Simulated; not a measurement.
# GdCl2, PBE: a self-consistent calculation at fixed positions

Program: an electronic-structure code (development build), plane waves with its own PAW datasets. The cell is a known structure type with other elements put in, then strained and with its atoms displaced. It was generated, and needn't be a real material.

## Input

Lengths are in Å, energies in eV and positions fractional. Keys for the starting density, mixing and convergence are left out.

```yaml
crystal:
  lattice:
    - [-0.023073, 3.399714, 3.36758]
    - [3.25136, 0.028163, 3.316344]
    - [3.245253, 3.342371, 0.03427]
  atoms:
    - { symbol: Gd, position: [0.05507, 0.92625, 0.069658] }
    - { symbol: Cl, position: [0.243262, 0.25849, 0.237917] }
    - { symbol: Cl, position: [0.77349, 0.731622, 0.779085] }
kpoints:
  mp_grid: { grid: [5, 5, 5], shift: [0.0, 0.5, 0.5] }
magnetization:
  spin_polarized: false
scf:
  occupations: { method: fermi_dirac }
  lower_state_search: "off"
hamiltonian:
  pseudopotentials: { kind: paw }
  xc: pbe
basis:
  ecutwfc: 420
```

## Result

- Free energy: -11490.4704 eV per cell, -3830.1568 eV per atom (its zero depends on the PAW datasets)
- Energy extrapolated to zero smearing: -11490.0401 eV per cell
- Valence electrons: 32
- k-points at the start of the run: 63
- Spin: not polarised

Electrons near each atom are the smooth valence density's integral over a sphere (radii in Å: Gd 1.40, Cl 1.28). The spheres may overlap, only waves up to 11 Å⁻¹ are summed, and the values aren't ionic charges.

| Atom | Electrons |
|---|---|
| Gd 1 | 15.96 |
| Cl 2 | 6.35 |
| Cl 3 | 6.32 |

Long-wave Fourier components of the smooth valence density, as its integral over the cell times exp(-iG·r), in electrons:

| h k l | d, Å | Re | Im |
|---|---|---|---|
| 1 0 0 | 3.876 | 12.9 | -4.37 |
| 1 1 1 | 3.840 | 10.7 | -3.88 |
| 0 1 0 | 3.798 | 10.4 | 5.59 |
| 0 0 1 | 3.789 | 12.6 | -5.39 |
| 1 0 1 | 3.356 | 0.25 | -7.43 |
| 1 1 0 | 3.324 | 3.33 | 1.54 |
| 0 1 1 | 3.260 | 3.45 | 0.47 |
| 2 1 1 | 2.392 | 11.3 | -5.88 |
| 1 -1 0 | 2.349 | 10.2 | -6.44 |
| 1 0 -1 | 2.333 | 12.7 | 0.76 |
| 0 1 -1 | 2.332 | 9.47 | 6.87 |
| 1 1 2 | 2.328 | 10.2 | -6.25 |
| 1 2 1 | 2.322 | 12.5 | 0.98 |
| 2 0 1 | 2.037 | 2.01 | -6.13 |

This state isn't known to be the ground state.
